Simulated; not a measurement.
# O7Ca3Mn2, r2SCAN: a self-consistent calculation at fixed positions

Program: an electronic-structure code (development build), plane waves with its own PAW datasets. The cell is strained, with displaced atoms. It was generated, and needn't be a real material.

## Input

Lengths are in Å, energies in eV and positions fractional. Keys for the starting density, mixing and convergence are left out.

```yaml
crystal:
  lattice:
    - [0.003071, 3.691437, 0.002377]
    - [3.701695, 0.003071, 0.001622]
    - [1.848107, 1.840986, -9.740031]
  atoms:
    - { symbol: O, position: [0.018594, 0.998759, 0.00204] }
    - { symbol: Ca, position: [0.30418, 0.337501, 0.362531] }
    - { symbol: Ca, position: [0.716837, 0.7269, 0.615794] }
    - { symbol: O, position: [0.59353, 0.072026, 0.823708] }
    - { symbol: O, position: [0.099556, 0.580136, 0.823711] }
    - { symbol: O, position: [0.423291, 0.9305, 0.176649] }
    - { symbol: O, position: [0.913074, 0.401907, 0.188757] }
    - { symbol: Mn, position: [0.074795, 0.094635, 0.807994] }
    - { symbol: Mn, position: [0.889886, 0.88874, 0.210052] }
    - { symbol: O, position: [0.200475, 0.188664, 0.596874] }
    - { symbol: O, position: [0.797395, 0.819388, 0.392079] }
    - { symbol: Ca, position: [0.478932, 0.503948, 0.00261] }
kpoints:
  mp_grid: { grid: [5, 5, 2], shift: [0.5, 0.0, 0.0] }
magnetization:
  spin_polarized: false
scf:
  occupations: { method: fermi_dirac, width: 0.023 }
  lower_state_search: "off"
hamiltonian:
  pseudopotentials: { kind: paw }
  xc: r2scan
total_charge: 1
basis:
  ecutwfc: 500
```

## Result

- Free energy: -17272.7435 eV per cell, -1439.3953 eV per atom (its zero depends on the PAW datasets)
- Energy extrapolated to zero smearing: -17272.7275 eV per cell
- Valence electrons: 101
- k-points at the start of the run: 26
- Spin: not polarised

Electrons near each atom are the smooth valence density's integral over a sphere (radii in Å: O 0.95, Ca 1.40, Mn 1.40). The spheres may overlap, only waves up to 11 Å⁻¹ are summed, and the values aren't ionic charges.

| Atom | Electrons |
|---|---|
| O 1 | 5.67 |
| Ca 2 | 8.48 |
| Ca 3 | 8.46 |
| O 4 | 5.73 |
| O 5 | 5.71 |
| O 6 | 5.73 |
| O 7 | 5.74 |
| Mn 8 | 16.02 |
| Mn 9 | 16.23 |
| O 10 | 5.61 |
| O 11 | 5.71 |
| Ca 12 | 8.44 |

Long-wave Fourier components of the smooth valence density, as its integral over the cell times exp(-iG·r), in electrons:

| h k l | d, Å | Re | Im |
|---|---|---|---|
| 0 0 1 | 9.742 | 11.5 | -2.11 |
| 0 0 2 | 4.871 | -18.3 | 2.58 |
| 0 1 0 | 3.637 | 16.7 | 1.36 |
| 0 1 1 | 3.636 | 13.1 | 0.77 |
| 1 0 0 | 3.628 | 16.4 | 0.97 |
| 1 0 1 | 3.626 | 12.8 | -0.47 |
| 0 0 3 | 3.247 | -12.2 | 5.72 |
| 0 1 -1 | 3.217 | -4.62 | -2.87 |
| 0 1 2 | 3.215 | -4.03 | -0.50 |
| 1 0 -1 | 3.211 | -5.01 | -3.54 |
| 1 0 2 | 3.208 | -5.63 | -0.95 |
| 0 1 -2 | 2.685 | -19.7 | 0.46 |
| 0 1 3 | 2.683 | -20.5 | 2.74 |
| 1 0 -2 | 2.682 | -20.8 | -4.76 |

This state isn't known to be the ground state.
